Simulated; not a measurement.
# B2Au, a composed functional: a self-consistent calculation at fixed positions

Program: an electronic-structure code (development build), plane waves with its own PAW datasets. The cell is a known structure type with other elements put in, at an estimated volume. It was generated, and needn't be a real material.

## Input

Lengths are in Å, energies in eV and positions fractional. Keys for the starting density, mixing and convergence are left out.

```yaml
crystal:
  lattice:
    - [0.0, 2.659408, 0.0]
    - [2.659408, 0.0, 0.0]
    - [1.329704, 1.329704, -4.776423]
  atoms:
    - { symbol: B, position: [0.34, 0.34, 0.32] }
    - { symbol: B, position: [0.66, 0.66, 0.68] }
    - { symbol: Au, position: [0.0, 0.0, 0.0] }
kpoints:
  mp_grid: { grid: [7, 7, 4], shift: [0.0, 0.0, 0.0] }
magnetization:
  spin_polarized: false
scf:
  occupations: { method: cold, width: 0.011 }
  lower_state_search: "off"
hamiltonian:
  pseudopotentials: { kind: paw }
  xc: { exchange: { rpbe: 0.23, rpw86: 0.77 }, correlation: pbesol }
basis:
  ecutwfc: 420
```

## Result

- Free energy: -13540.7041 eV per cell, -4513.5680 eV per atom (its zero depends on the PAW datasets)
- Energy extrapolated to zero smearing: -13540.7040 eV per cell
- Valence electrons: 25
- k-points at the start of the run: 60
- Spin: not polarised

Electrons near each atom are the smooth valence density's integral over a sphere (radii in Å: B 1.15, Au 1.40). The spheres may overlap, only waves up to 11 Å⁻¹ are summed, and the values aren't ionic charges.

| Atom | Electrons |
|---|---|
| B 1 | 2.41 |
| B 2 | 2.41 |
| Au 3 | 18.29 |

Long-wave Fourier components of the smooth valence density, as its integral over the cell times exp(-iG·r), in electrons:

| h k l | d, Å | Re | Im |
|---|---|---|---|
| 0 0 1 | 4.776 | 13.6 | 0.00 |
| 0 1 0 | 2.562 | 8.97 | 0.00 |
| 0 1 1 | 2.562 | 8.97 | 0.00 |
| 1 0 0 | 2.562 | 8.97 | 0.00 |
| 1 0 1 | 2.562 | 8.97 | 0.00 |
| 0 0 2 | 2.388 | 8.18 | 0.00 |
| 0 1 2 | 2.041 | 8.15 | 0.00 |
| 0 1 -1 | 2.041 | 8.15 | 0.00 |
| 1 0 2 | 2.041 | 8.15 | 0.00 |
| 1 0 -1 | 2.041 | 8.15 | 0.00 |
| 1 1 1 | 1.881 | 6.90 | 0.00 |
| 1 -1 0 | 1.881 | 6.90 | 0.00 |
| 1 1 0 | 1.750 | 5.29 | 0.00 |
| 1 1 2 | 1.750 | 5.28 | 0.00 |

This state isn't known to be the ground state.
